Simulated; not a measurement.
# Ca2Ti2N4, r2SCAN +U: a self-consistent calculation at fixed positions

Program: an electronic-structure code (development build), plane waves with its own PAW datasets. The cell is strained, with displaced atoms. It was generated, and needn't be a real material.

## Input

Lengths are in Å, energies in eV and positions fractional. Keys for the starting density, mixing and convergence are left out.

```yaml
crystal:
  lattice:
    - [3.957857, -0.025759, -0.002515]
    - [-0.023647, 3.64738, 0.014909]
    - [-0.004819, 0.03112, 7.671307]
  atoms:
    - { symbol: Ca, position: [0.072408, 5.5e-05, 0.846189] }
    - { symbol: Ca, position: [0.622127, 0.491265, 0.153986] }
    - { symbol: Ti, position: [0.080076, 0.98198, 0.402284] }
    - { symbol: Ti, position: [0.555116, 0.519893, 0.578937] }
    - { symbol: "N", position: [0.566336, 0.991563, 0.479028] }
    - { symbol: "N", position: [0.08931, 0.491443, 0.526021] }
    - { symbol: "N", position: [0.110016, 0.009424, 0.164847] }
    - { symbol: "N", position: [0.620264, 0.52012, 0.841354] }
kpoints:
  mp_grid: { grid: [5, 5, 3], shift: [0.0, 0.5, 0.5] }
magnetization:
  spin_polarized: false
scf:
  occupations: { method: fermi_dirac }
hamiltonian:
  pseudopotentials: { kind: paw }
  xc: r2scan
  hubbard:
    projectors: all-electron-ortho-atomic
    sites:
      - { species: Ti, l: d, u_eff: 3.27 }
      - { species: "N", l: p, u_eff: 0.0 }
    v: [{ species: [Ti, "N"], l: [d, p], v: 1.06, r_cut: 2.193 }]
basis:
  ecutwfc: 500
```

## Result

- Free energy: -10200.5863 eV per cell, -1275.0733 eV per atom (its zero depends on the PAW datasets)
- Energy extrapolated to zero smearing: -10200.5863 eV per cell
- Valence electrons: 64
- k-points at the start of the run: 38
- Spin: not polarised

Electrons near each atom are the smooth valence density's integral over a sphere (radii in Å: Ca 1.40, Ti 1.40, N 1.02). The spheres may overlap, only waves up to 11 Å⁻¹ are summed, and the values aren't ionic charges.

| Atom | Electrons |
|---|---|
| Ca 1 | 8.45 |
| Ca 2 | 8.46 |
| Ti 3 | 11.86 |
| Ti 4 | 11.88 |
| N 5 | 5.10 |
| N 6 | 5.07 |
| N 7 | 4.88 |
| N 8 | 4.76 |

Long-wave Fourier components of the smooth valence density, as its integral over the cell times exp(-iG·r), in electrons:

| h k l | d, Å | Re | Im |
|---|---|---|---|
| 0 0 1 | 7.671 | -12.7 | -0.99 |
| 1 0 0 | 3.958 | 0.55 | 0.17 |
| 0 0 2 | 3.836 | 6.87 | 0.85 |
| 0 1 0 | 3.647 | 0.05 | 1.90 |
| 1 0 -1 | 3.519 | 3.43 | 5.74 |
| 1 0 1 | 3.515 | 0.18 | -0.96 |
| 0 1 1 | 3.304 | -0.44 | -7.40 |
| 0 1 -1 | 3.283 | 1.10 | 4.13 |
| 1 0 -2 | 2.756 | -8.11 | -13.3 |
| 1 0 2 | 2.753 | 3.41 | 12.0 |
| 1 -1 0 | 2.700 | 19.6 | -11.7 |
| 1 1 0 | 2.665 | 18.8 | -12.9 |
| 0 1 2 | 2.654 | -2.44 | 18.0 |
| 0 1 -2 | 2.632 | -0.65 | -16.4 |

This state isn't known to be the ground state.
